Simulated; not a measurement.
# Sb2TeI2, a composed functional: a self-consistent calculation at fixed positions

Program: an electronic-structure code (development build), plane waves with its own PAW datasets. The cell is a crystal's, with a point defect. It was generated, and needn't be a real material.

## Input

Lengths are in Å, energies in eV and positions fractional. Keys for the starting density, mixing and convergence are left out.

```yaml
crystal:
  lattice:
    - [7.451908, 0.044547, -0.000272]
    - [0.437699, 5.90076, 3.843118]
    - [-1.165899, -1.044648, 3.893792]
  atoms:
    - { symbol: Sb, position: [0.762197, 0.485785, 0.655244] }
    - { symbol: Sb, position: [0.257684, 0.490615, 0.382896] }
    - { symbol: Te, position: [0.061581, 0.246804, 0.924877] }
    - { symbol: I, position: [0.640029, 0.200965, 0.265691] }
    - { symbol: I, position: [0.408621, 0.793357, 0.831629] }
kpoints:
  mp_grid: { grid: [3, 3, 5], shift: [0.5, 0.5, 0.5] }
magnetization:
  spin_polarized: false
scf:
  occupations: { method: cold, width: 0.2914 }
  lower_state_search: "off"
hamiltonian:
  pseudopotentials: { kind: paw }
  xc: { exchange: r2scan, correlation: pbesol }
basis:
  ecutwfc: 500
```

## Result

- Free energy: -35095.2887 eV per cell, -7019.0577 eV per atom (its zero depends on the PAW datasets)
- Energy extrapolated to zero smearing: -35095.2960 eV per cell
- Valence electrons: 80
- k-points at the start of the run: 23
- Spin: not polarised

Electrons near each atom are the smooth valence density's integral over a sphere (radii in Å: Sb 1.40, Te 1.40, I 1.40). The spheres may overlap, only waves up to 11 Å⁻¹ are summed, and the values aren't ionic charges.

| Atom | Electrons |
|---|---|
| Sb 1 | 12.98 |
| Sb 2 | 12.80 |
| Te 3 | 14.20 |
| I 4 | 15.06 |
| I 5 | 15.06 |

Long-wave Fourier components of the smooth valence density, as its integral over the cell times exp(-iG·r), in electrons:

| h k l | d, Å | Re | Im |
|---|---|---|---|
| 1 0 0 | 7.066 | -8.91 | -2.06 |
| 0 1 0 | 6.689 | -17.1 | -15.8 |
| 1 1 0 | 5.292 | 7.12 | -13.8 |
| 1 -1 0 | 4.515 | -17.9 | 15.2 |
| 1 0 -1 | 3.915 | 3.70 | -10.6 |
| 0 1 1 | 3.886 | -1.12 | -4.44 |
| 0 0 1 | 3.829 | 1.15 | 5.22 |
| 1 -1 -1 | 3.782 | 1.44 | 8.43 |
| 2 0 0 | 3.533 | -9.34 | -5.85 |
| 2 1 0 | 3.349 | -7.37 | -2.58 |
| 0 2 0 | 3.344 | -9.91 | 1.82 |
| 1 2 0 | 3.226 | 11.5 | 0.89 |
| 2 0 -1 | 3.126 | 36.3 | -9.26 |
| 1 1 1 | 3.122 | 33.1 | -19.8 |

This state isn't known to be the ground state.
